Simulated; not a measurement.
# Cu2FeSiS4, r2SCAN +U: a self-consistent calculation at fixed positions

Program: an electronic-structure code (development build), plane waves with its own PAW datasets. The cell is a known structure type with other elements put in, then strained and with its atoms displaced. It was generated, and needn't be a real material.

## Input

Lengths are in Å, energies in eV and positions fractional. Keys for the starting density, mixing and convergence are left out.

```yaml
crystal:
  lattice:
    - [0.029423, 5.262677, -0.058905]
    - [5.058532, 0.029423, -0.067765]
    - [2.610852, 2.704181, -5.045722]
  atoms:
    - { symbol: Cu, position: [0.723005, 0.229571, 0.524849], spin: 1.0 }
    - { symbol: Cu, position: [0.251161, 0.754547, 0.517012], spin: 1.0 }
    - { symbol: Fe, position: [0.005855, 0.996109, 0.986483], spin: 4.0 }
    - { symbol: Si, position: [0.505244, 0.518185, 0.998749] }
    - { symbol: S, position: [0.123997, 0.123119, 0.257025] }
    - { symbol: S, position: [0.86961, 0.384448, 0.729612] }
    - { symbol: S, position: [0.643478, 0.595338, 0.262884] }
    - { symbol: S, position: [0.371656, 0.879103, 0.73935] }
kpoints:
  mp_grid: { grid: [4, 4, 4], shift: [0.5, 0.5, 0.0] }
magnetization:
  spin_polarized: true
  magnetic_field: 2.77
scf:
  occupations: { method: fermi_dirac, width: 0.0804 }
hamiltonian:
  pseudopotentials: { kind: paw }
  xc: r2scan
  hubbard:
    projectors: all-electron-ortho-atomic
    sites:
      - { species: Cu, l: d, u: 3.42, j: 0.71 }
      - { species: Fe, l: d, u: 6.47, j: 0.51 }
basis:
  ecutwfc: 500
```

## Result

- Free energy: -22011.7377 eV per cell, -2751.4672 eV per atom (its zero depends on the PAW datasets)
- Energy extrapolated to zero smearing: -22011.7377 eV per cell
- Valence electrons: 82
- k-points at the start of the run: 32
- Spin: collinear
- Total spin moment of the cell: about 4.0 μB

Electrons near each atom are the smooth valence density's integral over a sphere (radii in Å: Cu 1.40, Fe 1.40, Si 1.40, S 1.32). The spheres may overlap, only waves up to 11 Å⁻¹ are summed, and the values aren't ionic charges. The spin moments are the program's own, from other spheres that don't overlap.

| Atom | Electrons | Spin moment, μB |
|---|---|---|
| Cu 1 | 19.50 | 0.03 |
| Cu 2 | 19.16 | 0.03 |
| Fe 3 | 15.68 | 3.33 |
| Si 4 | 3.57 | 0.01 |
| S 5 | 5.59 | 0.03 |
| S 6 | 5.69 | 0.02 |
| S 7 | 5.74 | 0.03 |
| S 8 | 5.99 | 0.02 |

Long-wave Fourier components of the smooth valence density, as its integral over the cell times exp(-iG·r), in electrons:

| h k l | d, Å | Re | Im |
|---|---|---|---|
| 0 0 1 | 4.980 | -19.1 | 5.61 |
| 1 0 1 | 4.696 | 13.7 | -0.19 |
| 1 0 0 | 4.609 | 8.72 | -0.30 |
| 0 1 1 | 4.558 | 9.11 | 2.29 |
| 0 1 0 | 4.461 | 13.4 | 0.22 |
| 1 1 1 | 3.666 | -17.4 | 1.44 |
| 1 -1 0 | 3.626 | -17.8 | -3.17 |
| 1 1 2 | 3.003 | 40.4 | 8.40 |
| 1 -1 -1 | 2.936 | 41.1 | 13.3 |
| 1 -1 1 | 2.926 | 40.6 | -12.5 |
| 1 1 0 | 2.904 | 40.2 | -6.53 |
| 1 0 2 | 2.837 | 8.91 | 1.22 |
| 0 1 2 | 2.810 | 10.8 | 2.31 |
| 1 0 -1 | 2.780 | 12.9 | -0.53 |

This state isn't known to be the ground state.
